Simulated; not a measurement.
# InAg2Tm, r2SCAN: a self-consistent calculation at fixed positions

Program: an electronic-structure code (development build), plane waves with its own PAW datasets. The cell is strained, with displaced atoms. It was generated, and needn't be a real material.

## Input

Lengths are in Å, energies in eV and positions fractional. Keys for the starting density, mixing and convergence are left out.

```yaml
crystal:
  lattice:
    - [0.00288, 3.425802, 3.413824]
    - [3.399831, 0.025811, 3.390893]
    - [3.410089, 3.413129, 0.015553]
  atoms:
    - { symbol: In, position: [0.99904, 0.993663, 0.000736] }
    - { symbol: Ag, position: [0.211102, 0.272593, 0.236885] }
    - { symbol: Ag, position: [0.764094, 0.711843, 0.78706] }
    - { symbol: Tm, position: [0.473572, 0.495088, 0.534584], spin: 2.0 }
kpoints:
  mp_grid: { grid: [5, 5, 5], shift: [0.5, 0.0, 0.0] }
magnetization:
  spin_polarized: true
scf:
  occupations: { method: fermi_dirac, width: 0.0626 }
hamiltonian:
  pseudopotentials: { kind: paw }
  xc: r2scan
basis:
  ecutwfc: 500
```

## Result

- Free energy: -33743.8062 eV per cell, -8435.9515 eV per atom (its zero depends on the PAW datasets)
- Energy extrapolated to zero smearing: -33743.7793 eV per cell
- Valence electrons: 74
- k-points at the start of the run: 63
- Spin: collinear
- Total spin moment of the cell: about 1.6 μB

Electrons near each atom are the smooth valence density's integral over a sphere (radii in Å: In 1.40, Ag 1.40, Tm 1.40). The spheres may overlap, only waves up to 11 Å⁻¹ are summed, and the values aren't ionic charges. The spin moments are the program's own, from other spheres that don't overlap.

| Atom | Electrons | Spin moment, μB |
|---|---|---|
| In 1 | 11.56 | 0.00 |
| Ag 2 | 18.23 | 0.00 |
| Ag 3 | 18.21 | 0.00 |
| Tm 4 | 20.90 | 1.61 |

Long-wave Fourier components of the smooth valence density, as its integral over the cell times exp(-iG·r), in electrons:

| h k l | d, Å | Re | Im |
|---|---|---|---|
| 1 1 1 | 3.945 | -12.6 | 0.55 |
| 1 0 0 | 3.940 | -3.49 | -2.53 |
| 0 0 1 | 3.921 | -3.57 | 3.47 |
| 0 1 0 | 3.905 | -14.2 | -0.46 |
| 1 0 1 | 3.406 | -0.91 | -0.92 |
| 0 1 1 | 3.404 | -2.59 | -2.10 |
| 1 1 0 | 3.394 | -2.42 | 0.20 |
| 2 1 1 | 2.418 | 39.3 | 4.83 |
| 1 1 2 | 2.412 | 39.2 | -3.44 |
| 1 0 -1 | 2.406 | 39.1 | 8.27 |
| 1 -1 0 | 2.403 | 38.8 | 2.18 |
| 1 2 1 | 2.401 | 40.1 | 2.71 |
| 0 1 -1 | 2.391 | 38.3 | 5.97 |
| 2 1 2 | 2.062 | 0.70 | 1.48 |

This state isn't known to be the ground state. An open f shell has many self-consistent states, and a run often ends in a higher one.
